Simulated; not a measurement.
# Nd2Co4, PBEsol: a self-consistent calculation at fixed positions

Program: an electronic-structure code (development build), plane waves with its own PAW datasets. The cell is a slab in vacuum. It was generated, and needn't be a real material.

## Input

Lengths are in Å, energies in eV and positions fractional. Keys for the starting density, mixing and convergence are left out.

```yaml
crystal:
  lattice:
    - [5.04941, 0.0, 0.0]
    - [2.51605, 4.558827, 0.0]
    - [0.0, 0.0, 19.72213846]
  atoms:
    - { symbol: Nd, position: [0.184436, 0.214388, 0.52811093] }
    - { symbol: Nd, position: [0.52449, 0.541002, 0.56901226] }
    - { symbol: Co, position: [0.711787, 0.676476, 0.43098775] }
    - { symbol: Co, position: [0.190349, 0.677411, 0.45256744] }
    - { symbol: Co, position: [0.851474, 0.858765, 0.55172367] }
    - { symbol: Co, position: [0.638416, 0.221667, 0.44017134] }
kpoints:
  mp_grid: { grid: [4, 4, 1], shift: [0.0, 0.0, 0.0] }
magnetization:
  spin_polarized: false
scf:
  occupations: { method: fermi_dirac }
  lower_state_search: "off"
hamiltonian:
  pseudopotentials: { kind: paw }
  xc: pbesol
efield:
  axis: 3
  dipole_correction: true
basis:
  ecutwfc: 420
```

## Result

- Free energy: -34834.4054 eV per cell, -5805.7342 eV per atom (its zero depends on the PAW datasets)
- Energy extrapolated to zero smearing: -34833.7772 eV per cell
- Valence electrons: 96
- k-points at the start of the run: 10
- Spin: not polarised

Electrons near each atom are the smooth valence density's integral over a sphere (radii in Å: Nd 1.40, Co 1.39). The spheres may overlap, only waves up to 11 Å⁻¹ are summed, and the values aren't ionic charges.

| Atom | Electrons |
|---|---|
| Nd 1 | 11.69 |
| Nd 2 | 11.72 |
| Co 3 | 16.28 |
| Co 4 | 16.55 |
| Co 5 | 16.45 |
| Co 6 | 16.36 |

Long-wave Fourier components of the smooth valence density, as its integral over the cell times exp(-iG·r), in electrons:

| h k l | d, Å | Re | Im |
|---|---|---|---|
| 0 0 1 | 19.722 | -89.0 | -4.71 |
| 0 0 2 | 9.861 | 69.9 | 8.83 |
| 0 0 3 | 6.574 | -43.2 | -11.6 |
| 0 0 4 | 4.931 | 14.6 | 12.5 |
| 0 1 0 | 4.559 | -8.29 | 16.4 |
| 0 1 1 | 4.442 | 8.16 | -11.7 |
| 0 1 -1 | 4.442 | 6.22 | -18.2 |
| 1 0 0 | 4.421 | -4.30 | 16.3 |
| 1 1 0 | 4.414 | 5.40 | 17.5 |
| 1 0 1 | 4.314 | 6.27 | -11.2 |
| 1 0 -1 | 4.314 | 0.14 | -17.1 |
| 1 1 1 | 4.307 | -3.62 | -17.3 |
| 1 1 -1 | 4.307 | -6.09 | -16.2 |
| 0 1 2 | 4.138 | -6.03 | 4.45 |

This state isn't known to be the ground state.
